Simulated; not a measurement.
# Ag8Ge4Li4O8P2In2, a composed functional: a self-consistent calculation at fixed positions

Program: an electronic-structure code (development build), plane waves with its own PAW datasets. The cell is a stack of two films. It was generated, and needn't be a real material.

## Input

Lengths are in Å, energies in eV and positions fractional. Keys for the starting density, mixing and convergence are left out.

```yaml
crystal:
  lattice:
    - [4.576281, -0.009489, -0.022864]
    - [0.013487, -6.60603, 0.009038]
    - [-0.065817, -0.018304, 13.023803]
  atoms:
    - { symbol: Ag, position: [0.914947, 0.716498, 0.078361] }
    - { symbol: Ag, position: [0.423227, 0.224348, 0.24168] }
    - { symbol: Ag, position: [0.918507, 0.715816, 0.396967] }
    - { symbol: Ag, position: [0.416928, 0.222511, 0.555565] }
    - { symbol: Ag, position: [0.922277, 0.22069, 0.079381] }
    - { symbol: Ag, position: [0.414824, 0.720311, 0.236961] }
    - { symbol: Ag, position: [0.916099, 0.218147, 0.401993] }
    - { symbol: Ag, position: [0.417756, 0.715913, 0.559505] }
    - { symbol: Ge, position: [0.422532, 0.970056, 0.079983] }
    - { symbol: Ge, position: [0.922998, 0.463693, 0.239527] }
    - { symbol: Ge, position: [0.417693, 0.969793, 0.397755] }
    - { symbol: Ge, position: [0.921633, 0.465972, 0.556746] }
    - { symbol: Li, position: [0.415961, 0.468767, 0.080276] }
    - { symbol: Li, position: [0.914921, 0.967343, 0.240771] }
    - { symbol: Li, position: [0.414325, 0.465404, 0.398501] }
    - { symbol: Li, position: [0.928044, 0.966277, 0.561534] }
    - { symbol: O, position: [0.066339, 0.799977, 0.735335] }
    - { symbol: O, position: [0.452736, 0.299346, 0.899487] }
    - { symbol: O, position: [0.132208, 0.298274, 0.716423] }
    - { symbol: O, position: [0.385306, 0.796519, 0.918844] }
    - { symbol: P, position: [0.754348, 0.802678, 0.690189] }
    - { symbol: P, position: [0.765695, 0.300115, 0.94402] }
    - { symbol: In, position: [0.261495, 0.052363, 0.816554] }
    - { symbol: In, position: [0.252013, 0.544906, 0.817983] }
    - { symbol: O, position: [0.591322, 0.985977, 0.731465] }
    - { symbol: O, position: [0.921086, 0.490074, 0.901004] }
    - { symbol: O, position: [0.924915, 0.111858, 0.90347] }
    - { symbol: O, position: [0.587933, 0.612605, 0.729458] }
kpoints:
  mp_grid: { grid: [4, 3, 2], shift: [0.0, 0.5, 0.5] }
magnetization:
  spin_polarized: false
scf:
  occupations: { method: fermi_dirac }
  lower_state_search: "off"
hamiltonian:
  pseudopotentials: { kind: paw }
  xc: { exchange: r2scan, correlation: pbe }
basis:
  ecutwfc: 500
```

## Result

- Free energy: -96144.8738 eV per cell, -3433.7455 eV per atom (its zero depends on the PAW datasets)
- Energy extrapolated to zero smearing: -96144.7903 eV per cell
- Valence electrons: 304
- k-points at the start of the run: 12
- Spin: not polarised

Electrons near each atom are the smooth valence density's integral over a sphere (radii in Å: Ag 1.40, Ge 1.40, Li 1.40, O 0.95, P 1.39, In 1.40). The spheres may overlap, only waves up to 11 Å⁻¹ are summed, and the values aren't ionic charges.

| Atom | Electrons |
|---|---|
| Ag 1 | 17.98 |
| Ag 2 | 18.18 |
| Ag 3 | 18.16 |
| Ag 4 | 18.03 |
| Ag 5 | 18.60 |
| Ag 6 | 18.17 |
| Ag 7 | 18.19 |
| Ag 8 | 18.18 |
| Ge 9 | 12.75 |
| Ge 10 | 12.98 |
| Ge 11 | 12.96 |
| Ge 12 | 12.76 |
| Li 13 | 2.73 |
| Li 14 | 2.86 |
| Li 15 | 2.90 |
| Li 16 | 3.01 |
| O 17 | 6.00 |
| O 18 | 6.01 |
| O 19 | 5.62 |
| O 20 | 5.58 |
| P 21 | 8.69 |
| P 22 | 9.27 |
| In 23 | 11.93 |
| In 24 | 11.96 |
| O 25 | 6.02 |
| O 26 | 6.01 |
| O 27 | 6.02 |
| O 28 | 5.98 |

Long-wave Fourier components of the smooth valence density, as its integral over the cell times exp(-iG·r), in electrons:

| h k l | d, Å | Re | Im |
|---|---|---|---|
| 0 0 1 | 13.023 | -13.3 | -26.4 |
| 0 1 0 | 6.606 | -1.79 | -1.46 |
| 0 0 2 | 6.512 | 1.70 | -2.14 |
| 0 1 1 | 5.898 | 4.26 | -7.06 |
| 0 1 -1 | 5.885 | 9.60 | -1.58 |
| 0 1 2 | 4.644 | 13.8 | -1.07 |
| 0 1 -2 | 4.631 | -0.46 | -13.6 |
| 1 0 0 | 4.576 | -0.49 | -14.4 |
| 0 0 3 | 4.341 | -22.0 | -6.67 |
| 1 0 -1 | 4.331 | -3.82 | 9.04 |
| 1 0 1 | 4.304 | 31.2 | -4.43 |
| 1 1 0 | 3.769 | -28.7 | -26.1 |
| 1 0 -2 | 3.762 | 11.2 | 7.43 |
| 1 -1 0 | 3.754 | -34.5 | -5.22 |

This state isn't known to be the ground state.
